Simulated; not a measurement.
# S8Zn2In4Sb, r2SCAN: a self-consistent calculation at fixed positions

Program: an electronic-structure code (development build), plane waves with its own PAW datasets. The cell is a crystal's, with a point defect. It was generated, and needn't be a real material.

## Input

Lengths are in Å, energies in eV and positions fractional. Keys for the starting density, mixing and convergence are left out.

```yaml
crystal:
  lattice:
    - [0.002687, 5.333098, 5.458906]
    - [5.348029, 0.006861, 5.454733]
    - [5.364611, 5.345506, -0.009721]
  atoms:
    - { symbol: S, position: [0.379684, 0.365819, 0.383681] }
    - { symbol: S, position: [0.404621, 0.862574, 0.865582] }
    - { symbol: S, position: [0.367589, 0.37958, 0.877154] }
    - { symbol: S, position: [0.886996, 0.396137, 0.86068] }
    - { symbol: S, position: [0.85667, 0.381366, 0.394802] }
    - { symbol: S, position: [0.870663, 0.874278, 0.872155] }
    - { symbol: S, position: [0.382789, 0.8793, 0.367829] }
    - { symbol: S, position: [0.855995, 0.859199, 0.411181] }
    - { symbol: Zn, position: [0.486965, 0.491692, 0.495767] }
    - { symbol: Zn, position: [0.739216, 0.74905, 0.752287] }
    - { symbol: In, position: [0.125029, 0.130174, 0.13297] }
    - { symbol: In, position: [0.628498, 0.12345, 0.114252] }
    - { symbol: In, position: [0.13371, 0.118114, 0.600589] }
    - { symbol: In, position: [0.114621, 0.63673, 0.120276] }
    - { symbol: Sb, position: [0.702582, 0.518045, 0.12398] }
kpoints:
  mp_grid: { grid: [3, 3, 3], shift: [0.5, 0.5, 0.0] }
magnetization:
  spin_polarized: false
scf:
  occupations: { method: fermi_dirac }
  lower_state_search: "off"
hamiltonian:
  pseudopotentials: { kind: paw }
  xc: r2scan
basis:
  ecutwfc: 500
```

## Result

- Free energy: -42846.9469 eV per cell, -2856.4631 eV per atom (its zero depends on the PAW datasets)
- Energy extrapolated to zero smearing: -42846.8626 eV per cell
- Valence electrons: 139
- k-points at the start of the run: 14
- Spin: not polarised

Electrons near each atom are the smooth valence density's integral over a sphere (radii in Å: S 1.32, Zn 1.40, In 1.40, Sb 1.40). The spheres may overlap, only waves up to 11 Å⁻¹ are summed, and the values aren't ionic charges.

| Atom | Electrons |
|---|---|
| S 1 | 5.46 |
| S 2 | 5.45 |
| S 3 | 5.34 |
| S 4 | 5.70 |
| S 5 | 5.51 |
| S 6 | 5.37 |
| S 7 | 5.40 |
| S 8 | 5.38 |
| Zn 9 | 11.74 |
| Zn 10 | 12.23 |
| In 11 | 11.36 |
| In 12 | 11.34 |
| In 13 | 11.44 |
| In 14 | 11.29 |
| Sb 15 | 13.65 |

Long-wave Fourier components of the smooth valence density, as its integral over the cell times exp(-iG·r), in electrons:

| h k l | d, Å | Re | Im |
|---|---|---|---|
| 0 0 1 | 6.231 | 11.7 | -13.1 |
| 1 1 1 | 6.216 | -4.58 | -5.83 |
| 1 0 0 | 6.212 | -0.91 | 8.11 |
| 0 1 0 | 6.205 | -8.03 | -1.99 |
| 1 1 0 | 5.462 | -0.95 | -11.4 |
| 0 1 1 | 5.355 | -10.3 | 10.2 |
| 1 0 1 | 5.336 | 3.68 | 11.4 |
| 1 0 -1 | 3.829 | 9.86 | 7.42 |
| 1 2 1 | 3.819 | 25.3 | 15.1 |
| 0 1 -1 | 3.819 | 10.7 | -3.80 |
| 2 1 1 | 3.815 | 28.3 | 2.55 |
| 1 1 2 | 3.787 | 8.53 | 0.60 |
| 1 -1 0 | 3.773 | 23.1 | -9.78 |
| 1 1 -1 | 3.285 | -11.3 | 15.9 |

This state isn't known to be the ground state.
